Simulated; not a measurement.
# Au4Br4, PBEsol with spin-orbit coupling: a self-consistent calculation at fixed positions

Program: an electronic-structure code (development build), plane waves with its own PAW datasets. The cell matches entry 1510609 of the Crystallography Open Database, at 1.002 times its volume per atom.

## Input

Lengths are in Å, energies in eV and positions fractional. Keys for the starting density, mixing and convergence are left out.

```yaml
crystal:
  lattice:
    - [-3.47225901, 3.47225901, 4.62901157]
    - [3.47225901, -3.47225901, 4.62901157]
    - [3.47225901, 3.47225901, -4.62901157]
  atoms:
    - { symbol: Au, position: [0.0, 0.0, 0.0] }
    - { symbol: Au, position: [0.0, 0.5, 0.0] }
    - { symbol: Au, position: [0.5, 0.0, 0.5] }
    - { symbol: Au, position: [0.0, 0.0, 0.5] }
    - { symbol: Br, position: [0.43, 0.18, 0.25] }
    - { symbol: Br, position: [0.18, 0.43, 0.75] }
    - { symbol: Br, position: [0.57, 0.82, 0.75] }
    - { symbol: Br, position: [0.82, 0.57, 0.25] }
kpoints:
  mp_grid: { grid: [3, 3, 4], shift: [0.5, 0.5, 0.5] }
magnetization:
  noncollinear: true
  spin_orbit: true
scf:
  occupations: { method: fermi_dirac }
hamiltonian:
  pseudopotentials: { kind: paw_fr }
  xc: pbesol
basis:
  ecutwfc: 420
```

## Result

- Free energy: -63122.6066 eV per cell, -7890.3258 eV per atom (its zero depends on the PAW datasets)
- Energy extrapolated to zero smearing: -63122.6066 eV per cell
- Valence electrons: 104
- k-points at the start of the run: 12
- Spin: spinor wavefunctions, with every site's spin moment under 0.01 μB

Electrons near each atom are the smooth valence density's integral over a sphere (radii in Å: Au 1.40, Br 1.40). The spheres may overlap, only waves up to 11 Å⁻¹ are summed, and the values aren't ionic charges.

| Atom | Electrons |
|---|---|
| Au 1 | 17.83 |
| Au 2 | 17.83 |
| Au 3 | 17.83 |
| Au 4 | 17.83 |
| Br 5 | 6.19 |
| Br 6 | 6.19 |
| Br 7 | 6.19 |
| Br 8 | 6.19 |

Long-wave Fourier components of the smooth valence density, as its integral over the cell times exp(-iG·r), in electrons:

| h k l | d, Å | Re | Im |
|---|---|---|---|
| 0 1 0 | 5.555 | 27.5 | 0.00 |
| 0 1 -1 | 5.555 | -27.5 | 0.00 |
| 1 0 0 | 5.555 | 27.5 | 0.00 |
| 1 0 -1 | 5.555 | 27.5 | 0.00 |
| 1 -1 1 | 3.472 | -13.9 | 0.00 |
| 1 -1 -1 | 3.472 | 13.9 | 0.00 |
| 0 2 -1 | 3.368 | 10.3 | 0.00 |
| 1 1 0 | 3.368 | -10.3 | 0.00 |
| 1 1 -2 | 3.368 | 10.3 | 0.00 |
| 2 0 -1 | 3.368 | -10.3 | 0.00 |
| 0 1 1 | 2.944 | -25.4 | 0.00 |
| 0 1 -2 | 2.944 | 25.4 | 0.00 |
| 1 0 1 | 2.944 | 25.4 | 0.00 |
| 1 0 -2 | 2.944 | 25.4 | 0.00 |

This state isn't known to be the ground state.
